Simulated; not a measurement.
# Hg5Sr, PBEsol: a self-consistent calculation at fixed positions

Program: an electronic-structure code (development build), plane waves with its own PAW datasets. The cell is a known structure type with other elements put in, at an estimated volume, with no exact symmetry. It was generated, and needn't be a real material.

## Input

Lengths are in Å, energies in eV and positions fractional. Keys for the starting density, mixing and convergence are left out.

```yaml
crystal:
  lattice:
    - [6.38400696, -0.00407062, 4.571e-05]
    - [-3.19552857, 5.52903828, -0.00108292]
    - [3.556e-05, -0.00094375, 4.92246154]
  atoms:
    - { symbol: Hg, position: [0.308122, 0.680754, 0.037481] }
    - { symbol: Hg, position: [0.664678, 0.310056, 0.993653] }
    - { symbol: Sr, position: [0.995083, 0.952723, 0.011563] }
    - { symbol: Hg, position: [0.52316, 0.017495, 0.501975] }
    - { symbol: Hg, position: [0.521175, 0.510461, 0.519922] }
    - { symbol: Hg, position: [0.990825, 0.496232, 0.461936] }
kpoints:
  mp_grid: { grid: [3, 3, 4], shift: [0.5, 0.5, 0.0] }
magnetization:
  spin_polarized: false
scf:
  occupations: { method: fermi_dirac, width: 0.0857 }
  lower_state_search: "off"
hamiltonian:
  pseudopotentials: { kind: paw }
  xc: pbesol
basis:
  ecutwfc: 420
```

## Result

- Free energy: -71833.2180 eV per cell, -11972.2030 eV per atom (its zero depends on the PAW datasets)
- Energy extrapolated to zero smearing: -71833.1855 eV per cell
- Valence electrons: 110
- k-points at the start of the run: 19
- Spin: not polarised

Electrons near each atom are the smooth valence density's integral over a sphere (radii in Å: Hg 1.40, Sr 1.40). The spheres may overlap, only waves up to 11 Å⁻¹ are summed, and the values aren't ionic charges.

| Atom | Electrons |
|---|---|
| Hg 1 | 18.58 |
| Hg 2 | 18.58 |
| Sr 3 | 7.91 |
| Hg 4 | 18.56 |
| Hg 5 | 18.52 |
| Hg 6 | 18.58 |

Long-wave Fourier components of the smooth valence density, as its integral over the cell times exp(-iG·r), in electrons:

| h k l | d, Å | Re | Im |
|---|---|---|---|
| 1 -1 0 | 5.531 | -32.6 | -4.37 |
| 0 1 0 | 5.527 | -23.8 | 0.67 |
| 1 0 0 | 5.525 | -24.5 | 4.71 |
| 0 0 1 | 4.923 | -9.51 | -5.35 |
| 1 -1 1 | 3.678 | 3.67 | 4.70 |
| 1 -1 -1 | 3.677 | -1.83 | -8.57 |
| 0 1 -1 | 3.677 | 4.53 | -0.67 |
| 1 0 -1 | 3.676 | 11.4 | -0.47 |
| 0 1 1 | 3.675 | 11.6 | 4.55 |
| 1 0 1 | 3.675 | 3.98 | -10.2 |
| 1 -2 0 | 3.193 | 16.0 | -2.72 |
| 2 -1 0 | 3.192 | 16.7 | 1.52 |
| 1 1 0 | 3.189 | 17.7 | 4.23 |
| 2 -2 0 | 2.766 | 34.9 | -4.06 |

This state isn't known to be the ground state.
